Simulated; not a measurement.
# Sr2ZnN2, a composed functional: a self-consistent calculation at fixed positions

Program: an electronic-structure code (development build), plane waves with its own PAW datasets. The cell is a known structure type with other elements put in, at an estimated volume. It was generated, and needn't be a real material.

## Input

Lengths are in Å, energies in eV and positions fractional. Keys for the starting density, mixing and convergence are left out.

```yaml
crystal:
  lattice:
    - [0.0, 4.059474, 0.0]
    - [4.059474, 0.0, 0.0]
    - [2.029737, 2.029737, -6.382037]
  atoms:
    - { symbol: Sr, position: [0.3443, 0.3443, 0.3114] }
    - { symbol: Sr, position: [0.6557, 0.6557, 0.6886] }
    - { symbol: Zn, position: [0.0, 0.0, 0.0] }
    - { symbol: "N", position: [0.1411, 0.1411, 0.7178] }
    - { symbol: "N", position: [0.8589, 0.8589, 0.2822] }
kpoints:
  mp_grid: { grid: [5, 5, 3], shift: [0.0, 0.0, 0.5] }
magnetization:
  spin_polarized: false
scf:
  occupations: { method: fermi_dirac }
  lower_state_search: "off"
hamiltonian:
  pseudopotentials: { kind: paw }
  xc: { exchange: r2scan, correlation: pbe }
basis:
  ecutwfc: 500
```

## Result

- Free energy: -11207.5199 eV per cell, -2241.5040 eV per atom (its zero depends on the PAW datasets)
- Energy extrapolated to zero smearing: -11207.5198 eV per cell
- Valence electrons: 42
- k-points at the start of the run: 24
- Spin: not polarised

Electrons near each atom are the smooth valence density's integral over a sphere (radii in Å: Sr 1.40, Zn 1.40, N 1.02). The spheres may overlap, only waves up to 11 Å⁻¹ are summed, and the values aren't ionic charges.

| Atom | Electrons |
|---|---|
| Sr 1 | 8.02 |
| Sr 2 | 8.02 |
| Zn 3 | 12.14 |
| N 4 | 4.78 |
| N 5 | 4.78 |

Long-wave Fourier components of the smooth valence density, as its integral over the cell times exp(-iG·r), in electrons:

| h k l | d, Å | Re | Im |
|---|---|---|---|
| 0 0 1 | 6.382 | 2.79 | 0.00 |
| 0 1 0 | 3.869 | 8.20 | 0.00 |
| 0 1 1 | 3.869 | 8.20 | 0.00 |
| 1 0 0 | 3.869 | 8.20 | 0.00 |
| 1 0 1 | 3.869 | 8.20 | 0.00 |
| 0 0 2 | 3.191 | -5.65 | 0.00 |
| 0 1 2 | 2.937 | 11.1 | 0.00 |
| 0 1 -1 | 2.937 | 11.1 | 0.00 |
| 1 0 2 | 2.937 | 11.1 | 0.00 |
| 1 0 -1 | 2.937 | 11.1 | 0.00 |
| 1 1 1 | 2.870 | 23.7 | 0.00 |
| 1 -1 0 | 2.870 | 23.7 | 0.00 |
| 1 1 0 | 2.618 | 3.49 | 0.00 |
| 1 1 2 | 2.618 | 3.49 | 0.00 |

This state isn't known to be the ground state.
